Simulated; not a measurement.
# Pb6La2, PBE: a self-consistent calculation at fixed positions

Program: an electronic-structure code (development build), plane waves with its own PAW datasets. The cell is a slab in vacuum. It was generated, and needn't be a real material.

## Input

Lengths are in Å, energies in eV and positions fractional. Keys for the starting density, mixing and convergence are left out.

```yaml
crystal:
  lattice:
    - [4.952226, 0.0, 0.0]
    - [0.035085, -4.863153, 0.0]
    - [0.0, 0.0, 17.538845]
  atoms:
    - { symbol: Pb, position: [0.978009, 0.505875, 0.073731] }
    - { symbol: Pb, position: [0.996683, 0.501961, 0.352806] }
    - { symbol: Pb, position: [0.517529, 0.514488, 0.21446] }
    - { symbol: Pb, position: [0.515838, 0.490036, 0.49049] }
    - { symbol: Pb, position: [0.483854, 0.988345, 0.072329] }
    - { symbol: Pb, position: [0.479279, 0.982957, 0.34875] }
    - { symbol: La, position: [0.008298, 0.003724, 0.217481] }
    - { symbol: La, position: [0.988619, 0.976657, 0.493565] }
kpoints:
  mp_grid: { grid: [4, 4, 1], shift: [0.0, 0.0, 0.0] }
magnetization:
  spin_polarized: false
scf:
  occupations: { method: fermi_dirac, width: 0.0658 }
  lower_state_search: "off"
hamiltonian:
  pseudopotentials: { kind: paw }
  xc: pbe
basis:
  ecutwfc: 420
```

## Result

- Free energy: -83940.1178 eV per cell, -10492.5147 eV per atom (its zero depends on the PAW datasets)
- Energy extrapolated to zero smearing: -83940.0506 eV per cell
- Valence electrons: 106
- k-points at the start of the run: 10
- Spin: not polarised

Electrons near each atom are the smooth valence density's integral over a sphere (radii in Å: Pb 1.40, La 1.40). The spheres may overlap, only waves up to 11 Å⁻¹ are summed, and the values aren't ionic charges.

| Atom | Electrons |
|---|---|
| Pb 1 | 11.96 |
| Pb 2 | 12.07 |
| Pb 3 | 12.07 |
| Pb 4 | 12.05 |
| Pb 5 | 11.96 |
| Pb 6 | 12.06 |
| La 7 | 8.24 |
| La 8 | 8.17 |

Long-wave Fourier components of the smooth valence density, as its integral over the cell times exp(-iG·r), in electrons:

| h k l | d, Å | Re | Im |
|---|---|---|---|
| 0 0 1 | 17.539 | -10.7 | -59.2 |
| 0 0 2 | 8.769 | 9.88 | -2.80 |
| 0 0 3 | 5.846 | -5.03 | -17.7 |
| 1 0 0 | 4.952 | -7.23 | 1.63 |
| 0 1 0 | 4.863 | -7.50 | 3.62 |
| 1 0 1 | 4.766 | 2.55 | 3.34 |
| 1 0 -1 | 4.766 | 2.36 | -4.05 |
| 0 1 1 | 4.686 | 5.49 | 3.84 |
| 0 1 -1 | 4.686 | 0.85 | -3.54 |
| 0 0 4 | 4.385 | 5.37 | -14.9 |
| 1 0 2 | 4.312 | 1.27 | 2.81 |
| 1 0 -2 | 4.312 | -1.74 | -0.09 |
| 0 1 2 | 4.253 | -0.88 | 1.12 |
| 0 1 -2 | 4.253 | -0.98 | -1.30 |

This state isn't known to be the ground state.
